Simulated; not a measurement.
# Co2AlPr2, PBE: a self-consistent calculation at fixed positions

Program: an electronic-structure code (development build), plane waves with its own PAW datasets. The cell is a known structure type with other elements put in, at an estimated volume. It was generated, and needn't be a real material.

## Input

Lengths are in Å, energies in eV and positions fractional. Keys for the starting density, mixing and convergence are left out.

```yaml
crystal:
  lattice:
    - [-2.07418787, 2.78338568, 4.31667477]
    - [4.14837675, 0.0, 0.0]
    - [2.07418787, 2.78338568, -4.31667477]
  atoms:
    - { symbol: Co, position: [0.7242, 0.5, 0.7242] }
    - { symbol: Co, position: [0.2758, 0.5, 0.2758] }
    - { symbol: Al, position: [0.0, 0.0, 0.0] }
    - { symbol: Pr, position: [0.29613, 0.79613, 0.70387] }
    - { symbol: Pr, position: [0.70387, 0.20387, 0.29613] }
kpoints:
  mp_grid: { grid: [4, 5, 4], shift: [0.5, 0.5, 0.5] }
magnetization:
  spin_polarized: true
scf:
  occupations: { method: fermi_dirac }
hamiltonian:
  pseudopotentials: { kind: paw }
  xc: pbe
basis:
  ecutwfc: 420
```

## Result

- Free energy: -24660.4815 eV per cell, -4932.0963 eV per atom (its zero depends on the PAW datasets)
- Energy extrapolated to zero smearing: -24660.2511 eV per cell
- Valence electrons: 63
- k-points at the start of the run: 26
- Spin: collinear
- Total spin moment of the cell: about 3.7 μB

Electrons near each atom are the smooth valence density's integral over a sphere (radii in Å: Co 1.39, Al 1.40, Pr 1.40). The spheres may overlap, only waves up to 11 Å⁻¹ are summed, and the values aren't ionic charges. The spin moments are the program's own, from other spheres that don't overlap.

| Atom | Electrons | Spin moment, μB |
|---|---|---|
| Co 1 | 16.64 | -0.58 |
| Co 2 | 16.64 | -0.58 |
| Al 3 | 2.19 | 0.02 |
| Pr 4 | 10.51 | 2.06 |
| Pr 5 | 10.51 | 2.06 |

Long-wave Fourier components of the smooth valence density, as the integral over the cell of the density times exp(-iG·r), in electrons:

| h k l | d, Å | Re | Im |
|---|---|---|---|
| 0 0 1 | 4.678 | -8.32 | 0.00 |
| 1 0 0 | 4.678 | -8.32 | 0.00 |
| 1 0 -1 | 4.317 | 16.7 | 0.00 |
| 0 1 0 | 3.739 | -22.6 | 0.00 |
| 1 -1 -1 | 3.739 | -22.6 | 0.00 |
| 0 1 1 | 3.326 | -7.83 | 0.00 |
| 1 -1 0 | 3.326 | -7.83 | 0.00 |
| 1 0 1 | 2.783 | -12.5 | 0.00 |
| 0 1 -1 | 2.635 | 11.6 | 0.00 |
| 1 1 0 | 2.635 | 11.6 | 0.00 |
| 1 -1 -2 | 2.635 | 11.6 | 0.00 |
| 2 -1 -1 | 2.635 | 11.6 | 0.00 |
| 1 0 -2 | 2.556 | 3.07 | 0.00 |
| 2 0 -1 | 2.556 | 3.07 | 0.00 |

This state isn't known to be the ground state. An open f shell has many self-consistent states, and a run often ends in a higher one.
